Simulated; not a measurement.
# Cl2Sr3O5Re2, PBE: a self-consistent calculation at fixed positions

Program: an electronic-structure code (development build), plane waves with its own PAW datasets. The cell is a known structure type with other elements put in, then strained and with its atoms displaced. It was generated, and needn't be a real material.

## Input

Lengths are in Å, energies in eV and positions fractional. Keys for the starting density, mixing and convergence are left out.

```yaml
crystal:
  lattice:
    - [0.016511, 4.004909, 0.066523]
    - [3.904493, 0.016511, -0.020008]
    - [2.021893, 1.806598, -12.224936]
  atoms:
    - { symbol: Cl, position: [0.298228, 0.281766, 0.409271] }
    - { symbol: Cl, position: [0.725183, 0.712073, 0.591264] }
    - { symbol: Sr, position: [0.156009, 0.160349, 0.679949] }
    - { symbol: Sr, position: [0.861553, 0.855413, 0.316697] }
    - { symbol: Sr, position: [0.991339, 0.997909, 0.998643] }
    - { symbol: O, position: [0.498766, 0.507619, 0.001002] }
    - { symbol: O, position: [0.082207, 0.589987, 0.817093] }
    - { symbol: O, position: [0.595848, 0.092512, 0.827878] }
    - { symbol: O, position: [0.923056, 0.410389, 0.177956] }
    - { symbol: O, position: [0.394168, 0.897351, 0.176861] }
    - { symbol: Re, position: [0.409836, 0.413376, 0.160327] }
    - { symbol: Re, position: [0.574457, 0.581447, 0.842156] }
kpoints:
  mp_grid: { grid: [5, 5, 2], shift: [0.5, 0.0, 0.5] }
magnetization:
  spin_polarized: false
scf:
  occupations: { method: fermi_dirac }
  lower_state_search: "off"
hamiltonian:
  pseudopotentials: { kind: paw }
  xc: pbe
basis:
  ecutwfc: 420
```

## Result

- Free energy: -37373.5282 eV per cell, -3114.4607 eV per atom (its zero depends on the PAW datasets)
- Energy extrapolated to zero smearing: -37373.4138 eV per cell
- Valence electrons: 104
- k-points at the start of the run: 25
- Spin: not polarised

Electrons near each atom are the smooth valence density's integral over a sphere (radii in Å: Cl 1.28, Sr 1.40, O 0.95, Re 1.40). The spheres may overlap, only waves up to 11 Å⁻¹ are summed, and the values aren't ionic charges.

| Atom | Electrons |
|---|---|
| Cl 1 | 6.27 |
| Cl 2 | 6.27 |
| Sr 3 | 8.09 |
| Sr 4 | 8.10 |
| Sr 5 | 8.03 |
| O 6 | 5.79 |
| O 7 | 5.74 |
| O 8 | 5.78 |
| O 9 | 5.76 |
| O 10 | 5.79 |
| Re 11 | 14.35 |
| Re 12 | 14.31 |

Long-wave Fourier components of the smooth valence density, as its integral over the cell times exp(-iG·r), in electrons:

| h k l | d, Å | Re | Im |
|---|---|---|---|
| 0 0 1 | 12.243 | 22.1 | -0.14 |
| 0 0 2 | 6.121 | -16.3 | -0.02 |
| 0 0 3 | 4.081 | -16.4 | 0.93 |
| 1 0 0 | 3.972 | -11.1 | -1.26 |
| 1 0 1 | 3.930 | -15.6 | -0.54 |
| 0 1 1 | 3.862 | -14.1 | -0.03 |
| 0 1 0 | 3.849 | -12.2 | -0.07 |
| 1 0 -1 | 3.642 | -4.14 | 0.48 |
| 1 0 2 | 3.548 | -7.34 | 0.19 |
| 0 1 2 | 3.536 | -4.17 | 0.92 |
| 0 1 -1 | 3.508 | -4.99 | 0.92 |
| 1 0 -2 | 3.151 | 9.00 | 2.32 |
| 0 1 3 | 3.068 | 9.71 | 0.74 |
| 0 0 4 | 3.061 | -12.2 | 0.43 |

This state isn't known to be the ground state.
